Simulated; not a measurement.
# Li2TlMg, r2SCAN: a self-consistent calculation at fixed positions

Program: an electronic-structure code (development build), plane waves with its own PAW datasets. The cell is strained, with displaced atoms. It was generated, and needn't be a real material.

## Input

Lengths are in Å, energies in eV and positions fractional. Keys for the starting density, mixing and convergence are left out.

```yaml
crystal:
  lattice:
    - [0.021625, 3.39837, 3.393794]
    - [3.450746, -0.010006, 3.425426]
    - [3.431589, 3.410845, 0.00915]
  atoms:
    - { symbol: Li, position: [0.304386, 0.247705, 0.192261] }
    - { symbol: Li, position: [0.800584, 0.75336, 0.703857] }
    - { symbol: Tl, position: [0.571943, 0.50692, 0.488729] }
    - { symbol: Mg, position: [0.92413, 0.046175, 0.014582] }
kpoints:
  mp_grid: { grid: [5, 5, 5], shift: [0.0, 0.0, 0.0] }
magnetization:
  spin_polarized: false
scf:
  occupations: { method: tetrahedron }
  lower_state_search: "off"
hamiltonian:
  pseudopotentials: { kind: paw }
  xc: r2scan
basis:
  ecutwfc: 500
```

## Result

- Free energy: -13795.6948 eV per cell, -3448.9237 eV per atom (its zero depends on the PAW datasets)
- Valence electrons: 29
- k-points at the start of the run: 63
- Spin: not polarised

Electrons near each atom are the smooth valence density's integral over a sphere (radii in Å: Li 1.40, Tl 1.40, Mg 1.40). The spheres may overlap, only waves up to 11 Å⁻¹ are summed, and the values aren't ionic charges.

| Atom | Electrons |
|---|---|
| Li 1 | 2.72 |
| Li 2 | 2.69 |
| Tl 3 | 11.38 |
| Mg 4 | 8.84 |

Long-wave Fourier components of the smooth valence density, as its integral over the cell times exp(-iG·r), in electrons:

| h k l | d, Å | Re | Im |
|---|---|---|---|
| 0 1 0 | 3.967 | -1.27 | -1.88 |
| 1 1 1 | 3.951 | -0.45 | 4.42 |
| 0 0 1 | 3.937 | -0.86 | -1.31 |
| 1 0 0 | 3.918 | -1.05 | 7.53 |
| 0 1 1 | 3.430 | 11.1 | -3.87 |
| 1 0 1 | 3.410 | 10.2 | -0.09 |
| 1 1 0 | 3.405 | 10.5 | -1.02 |
| 1 2 1 | 2.431 | 14.1 | -3.62 |
| 1 1 2 | 2.419 | 14.3 | -0.77 |
| 1 -1 0 | 2.417 | 12.4 | 1.35 |
| 0 1 -1 | 2.417 | 14.4 | -2.88 |
| 1 0 -1 | 2.402 | 12.3 | -1.07 |
| 2 1 1 | 2.401 | 11.6 | -1.56 |
| 0 2 1 | 2.074 | 0.38 | -3.66 |

This state isn't known to be the ground state.
